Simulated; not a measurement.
# H6Rh10, PBE: a self-consistent calculation at fixed positions

Program: an electronic-structure code (development build), plane waves with its own PAW datasets. The cell is a known structure type with other elements put in, at an estimated volume. It was generated, and needn't be a real material.

## Input

Lengths are in Å, energies in eV and positions fractional. Keys for the starting density, mixing and convergence are left out.

```yaml
crystal:
  lattice:
    - [4.881938, 0.0, 0.0]
    - [0.0, 9.490633, 0.0]
    - [0.0, 0.0, 3.716102]
  atoms:
    - { symbol: H, position: [0.0, 0.0, 0.0] }
    - { symbol: H, position: [0.5, 0.5, 0.0] }
    - { symbol: Rh, position: [0.0, 0.5, 0.0] }
    - { symbol: Rh, position: [0.5, 0.0, 0.0] }
    - { symbol: H, position: [0.359, 0.132, 0.5] }
    - { symbol: H, position: [0.641, 0.868, 0.5] }
    - { symbol: H, position: [0.859, 0.368, 0.5] }
    - { symbol: H, position: [0.141, 0.632, 0.5] }
    - { symbol: Rh, position: [0.102, 0.228, 0.0] }
    - { symbol: Rh, position: [0.898, 0.772, 0.0] }
    - { symbol: Rh, position: [0.602, 0.272, 0.0] }
    - { symbol: Rh, position: [0.398, 0.728, 0.0] }
    - { symbol: Rh, position: [0.316, 0.39, 0.5] }
    - { symbol: Rh, position: [0.684, 0.61, 0.5] }
    - { symbol: Rh, position: [0.816, 0.11, 0.5] }
    - { symbol: Rh, position: [0.184, 0.89, 0.5] }
kpoints:
  mp_grid: { grid: [4, 2, 5], shift: [0.5, 0.0, 0.0] }
magnetization:
  spin_polarized: false
scf:
  occupations: { method: fermi_dirac, width: 0.0817 }
  lower_state_search: "off"
hamiltonian:
  pseudopotentials: { kind: paw }
  xc: pbe
total_charge: 2
basis:
  ecutwfc: 420
```

## Result

- Free energy: -64150.0635 eV per cell, -4009.3790 eV per atom (its zero depends on the PAW datasets)
- Energy extrapolated to zero smearing: -64149.8727 eV per cell
- Valence electrons: 174
- k-points at the start of the run: 12
- Spin: not polarised

Electrons near each atom are the smooth valence density's integral over a sphere (radii in Å: H 0.66, Rh 1.40). The spheres may overlap, only waves up to 11 Å⁻¹ are summed, and the values aren't ionic charges.

| Atom | Electrons |
|---|---|
| H 1 | 0.51 |
| H 2 | 0.51 |
| Rh 3 | 16.12 |
| Rh 4 | 16.12 |
| H 5 | 0.46 |
| H 6 | 0.46 |
| H 7 | 0.46 |
| H 8 | 0.46 |
| Rh 9 | 16.32 |
| Rh 10 | 16.32 |
| Rh 11 | 16.32 |
| Rh 12 | 16.32 |
| Rh 13 | 16.15 |
| Rh 14 | 16.15 |
| Rh 15 | 16.15 |
| Rh 16 | 16.15 |

Long-wave Fourier components of the smooth valence density, as its integral over the cell times exp(-iG·r), in electrons:

| h k l | d, Å | Re | Im |
|---|---|---|---|
| 0 2 0 | 4.745 | -14.0 | 0.00 |
| 1 1 0 | 4.341 | -4.05 | 0.00 |
| 1 -1 0 | 4.341 | -4.05 | 0.00 |
| 0 0 1 | 3.716 | 23.3 | 0.00 |
| 1 2 0 | 3.403 | 32.4 | 0.00 |
| 1 -2 0 | 3.403 | -32.4 | 0.00 |
| 0 2 1 | 2.926 | -25.6 | 0.00 |
| 0 2 -1 | 2.926 | -25.6 | 0.00 |
| 1 1 1 | 2.823 | -26.2 | 0.00 |
| 1 1 -1 | 2.823 | -26.2 | 0.00 |
| 1 -1 1 | 2.823 | -26.2 | 0.00 |
| 1 -1 -1 | 2.823 | -26.2 | 0.00 |
| 1 3 0 | 2.655 | -36.6 | 0.00 |
| 1 -3 0 | 2.655 | -36.6 | 0.00 |

This state isn't known to be the ground state.
